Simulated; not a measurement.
# ErS2Rb, r2SCAN: a self-consistent calculation at fixed positions

Program: an electronic-structure code (development build), plane waves with its own PAW datasets. The cell is strained, with displaced atoms. It was generated, and needn't be a real material.

## Input

Lengths are in Å, energies in eV and positions fractional. Keys for the starting density, mixing and convergence are left out.

```yaml
crystal:
  lattice:
    - [3.882732, -0.082895, -0.001808]
    - [-2.013155, 3.483836, -0.093624]
    - [0.044445, -2.50099, 7.737755]
  atoms:
    - { symbol: Er, position: [0.549611, 0.033535, 0.462994] }
    - { symbol: S, position: [0.150088, 0.483967, 0.684333] }
    - { symbol: S, position: [0.798383, 0.591861, 0.285914] }
    - { symbol: Rb, position: [0.975075, 0.94697, 0.008967] }
kpoints:
  mp_grid: { grid: [6, 6, 3], shift: [0.0, 0.5, 0.0] }
magnetization:
  spin_polarized: false
scf:
  occupations: { method: cold, width: 0.1238 }
hamiltonian:
  pseudopotentials: { kind: paw }
  xc: r2scan
basis:
  ecutwfc: 500
```

## Result

- Free energy: -17192.8348 eV per cell, -4298.2087 eV per atom (its zero depends on the PAW datasets)
- Energy extrapolated to zero smearing: -17192.8153 eV per cell
- Valence electrons: 43
- k-points at the start of the run: 54
- Spin: not polarised

Electrons near each atom are the smooth valence density's integral over a sphere (radii in Å: Er 1.40, S 1.32, Rb 1.40). The spheres may overlap, only waves up to 11 Å⁻¹ are summed, and the values aren't ionic charges.

| Atom | Electrons |
|---|---|
| Er 1 | 20.06 |
| S 2 | 5.39 |
| S 3 | 5.52 |
| Rb 4 | 7.52 |

Long-wave Fourier components of the smooth valence density, as its integral over the cell times exp(-iG·r), in electrons:

| h k l | d, Å | Re | Im |
|---|---|---|---|
| 0 0 1 | 7.666 | -15.4 | -5.37 |
| 0 0 2 | 3.833 | 14.1 | 5.68 |
| 0 1 -1 | 3.426 | -9.77 | 8.58 |
| 1 -1 0 | 3.391 | -11.5 | 0.38 |
| 1 -1 1 | 3.320 | 14.8 | -1.79 |
| 1 0 0 | 3.272 | -7.10 | 5.93 |
| 0 1 0 | 3.244 | 13.6 | -0.31 |
| 1 0 -1 | 3.214 | 11.4 | -7.30 |
| 0 1 -2 | 3.023 | 20.0 | -9.49 |
| 1 -1 -1 | 2.921 | 22.3 | -3.61 |
| 1 0 1 | 2.840 | 21.0 | 0.15 |
| 1 -1 2 | 2.789 | -6.61 | -4.14 |
| 1 0 -2 | 2.729 | -5.39 | 10.5 |
| 0 1 1 | 2.684 | -7.33 | 0.32 |

This state isn't known to be the ground state.
